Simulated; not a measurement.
# Ba2HgO6W, a composed functional: a self-consistent calculation at fixed positions

Program: an electronic-structure code (development build), plane waves with its own PAW datasets. The cell is a known structure type with other elements put in, at an estimated volume. It was generated, and needn't be a real material.

## Input

Lengths are in Å, energies in eV and positions fractional. Keys for the starting density, mixing and convergence are left out.

```yaml
crystal:
  lattice:
    - [0.0, 4.232129, 4.232129]
    - [4.232129, 0.0, 4.232129]
    - [4.232129, 4.232129, 0.0]
  atoms:
    - { symbol: Ba, position: [0.25, 0.25, 0.25] }
    - { symbol: Ba, position: [0.75, 0.75, 0.75] }
    - { symbol: Hg, position: [0.0, 0.0, 0.0] }
    - { symbol: O, position: [0.7375, 0.2625, 0.2625] }
    - { symbol: O, position: [0.2625, 0.7375, 0.2625] }
    - { symbol: O, position: [0.2625, 0.7375, 0.7375] }
    - { symbol: O, position: [0.7375, 0.2625, 0.7375] }
    - { symbol: O, position: [0.2625, 0.2625, 0.7375] }
    - { symbol: O, position: [0.7375, 0.7375, 0.2625] }
    - { symbol: W, position: [0.5, 0.5, 0.5] }
kpoints:
  mp_grid: { grid: [4, 4, 4], shift: [0.0, 0.0, 0.0] }
magnetization:
  spin_polarized: false
scf:
  occupations: { method: fermi_dirac }
  lower_state_search: "off"
hamiltonian:
  pseudopotentials: { kind: paw }
  xc: { exchange: r2scan, correlation: pbe }
basis:
  ecutwfc: 500
```

## Result

- Free energy: -39568.3540 eV per cell, -3956.8354 eV per atom (its zero depends on the PAW datasets)
- Energy extrapolated to zero smearing: -39568.3540 eV per cell
- Valence electrons: 90
- k-points at the start of the run: 8
- Spin: not polarised

Electrons near each atom are the smooth valence density's integral over a sphere (radii in Å: Ba 1.40, Hg 1.40, O 0.95, W 1.40). The spheres may overlap, only waves up to 11 Å⁻¹ are summed, and the values aren't ionic charges.

| Atom | Electrons |
|---|---|
| Ba 1 | 7.33 |
| Ba 2 | 7.33 |
| Hg 3 | 18.71 |
| O 4 | 5.71 |
| O 5 | 5.71 |
| O 6 | 5.71 |
| O 7 | 5.71 |
| O 8 | 5.71 |
| O 9 | 5.71 |
| W 10 | 12.71 |

Long-wave Fourier components of the smooth valence density, as its integral over the cell times exp(-iG·r), in electrons:

| h k l | d, Å | Re | Im |
|---|---|---|---|
| 0 0 1 | 4.887 | 3.46 | 0.00 |
| 0 1 0 | 4.887 | 3.46 | 0.00 |
| 1 0 0 | 4.887 | 3.46 | 0.00 |
| 1 1 1 | 4.887 | 3.46 | 0.00 |
| 0 1 1 | 4.232 | 24.7 | 0.00 |
| 1 0 1 | 4.232 | 24.7 | 0.00 |
| 1 1 0 | 4.232 | 24.7 | 0.00 |
| 0 1 -1 | 2.993 | 17.4 | 0.00 |
| 1 0 -1 | 2.993 | 17.4 | 0.00 |
| 1 1 2 | 2.993 | 17.4 | 0.00 |
| 1 2 1 | 2.993 | 17.4 | 0.00 |
| 1 -1 0 | 2.993 | 17.4 | 0.00 |
| 2 1 1 | 2.993 | 17.4 | 0.00 |
| 0 1 2 | 2.552 | 5.67 | 0.00 |

This state isn't known to be the ground state.
